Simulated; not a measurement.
# Lu2Si2Au2, PBE: a self-consistent calculation at fixed positions

Program: an electronic-structure code (development build), plane waves with its own PAW datasets. The cell is disordered. It was generated, and needn't be a real material.

## Input

Lengths are in Å, energies in eV and positions fractional. Keys for the starting density, mixing and convergence are left out.

```yaml
crystal:
  lattice:
    - [4.81605, 0.396551, -0.422211]
    - [-0.473612, 5.519018, 1.031656]
    - [0.197395, -0.069341, 4.569263]
  atoms:
    - { symbol: Lu, position: [0.621477, 0.213975, 0.66749] }
    - { symbol: Lu, position: [0.117034, 0.418099, 0.261793] }
    - { symbol: Si, position: [0.611576, 0.706239, 0.552934] }
    - { symbol: Si, position: [0.2779, 0.799893, 0.855792] }
    - { symbol: Au, position: [0.755185, 0.789718, 0.046112] }
    - { symbol: Au, position: [0.196322, 0.916494, 0.33069] }
kpoints:
  mp_grid: { grid: [4, 3, 4], shift: [0.5, 0.5, 0.5] }
magnetization:
  spin_polarized: false
scf:
  occupations: { method: fermi_dirac }
  lower_state_search: "off"
hamiltonian:
  pseudopotentials: { kind: paw }
  xc: pbe
basis:
  ecutwfc: 420
```

## Result

- Free energy: -57033.8888 eV per cell, -9505.6481 eV per atom (its zero depends on the PAW datasets)
- Energy extrapolated to zero smearing: -57033.8252 eV per cell
- Valence electrons: 96
- k-points at the start of the run: 24
- Spin: not polarised

Electrons near each atom are the smooth valence density's integral over a sphere (radii in Å: Lu 1.40, Si 1.40, Au 1.40). The spheres may overlap, only waves up to 11 Å⁻¹ are summed, and the values aren't ionic charges.

| Atom | Electrons |
|---|---|
| Lu 1 | 22.95 |
| Lu 2 | 22.97 |
| Si 3 | 3.78 |
| Si 4 | 3.86 |
| Au 5 | 18.25 |
| Au 6 | 18.23 |

Long-wave Fourier components of the smooth valence density, as the integral over the cell of the density times exp(-iG·r), in electrons:

| h k l | d, Å | Re | Im |
|---|---|---|---|
| 0 1 0 | 5.558 | 4.07 | -2.81 |
| 1 0 0 | 4.845 | 3.69 | 0.41 |
| 0 0 1 | 4.508 | -5.36 | -17.6 |
| 0 1 1 | 3.820 | 12.2 | 28.4 |
| 1 -1 0 | 3.674 | -11.4 | -2.14 |
| 1 1 0 | 3.631 | -10.7 | 13.1 |
| 1 0 -1 | 3.373 | 34.1 | 40.4 |
| 0 1 -1 | 3.250 | -16.4 | 8.59 |
| 1 0 1 | 3.232 | -24.0 | -17.9 |
| 1 -1 -1 | 3.067 | 3.06 | 20.1 |
| 1 1 1 | 2.937 | -30.8 | 20.0 |
| 0 2 0 | 2.779 | -11.5 | 21.3 |
| 1 1 -1 | 2.729 | -2.79 | -19.6 |
| 1 -1 1 | 2.670 | 30.8 | 1.89 |

This state isn't known to be the ground state.
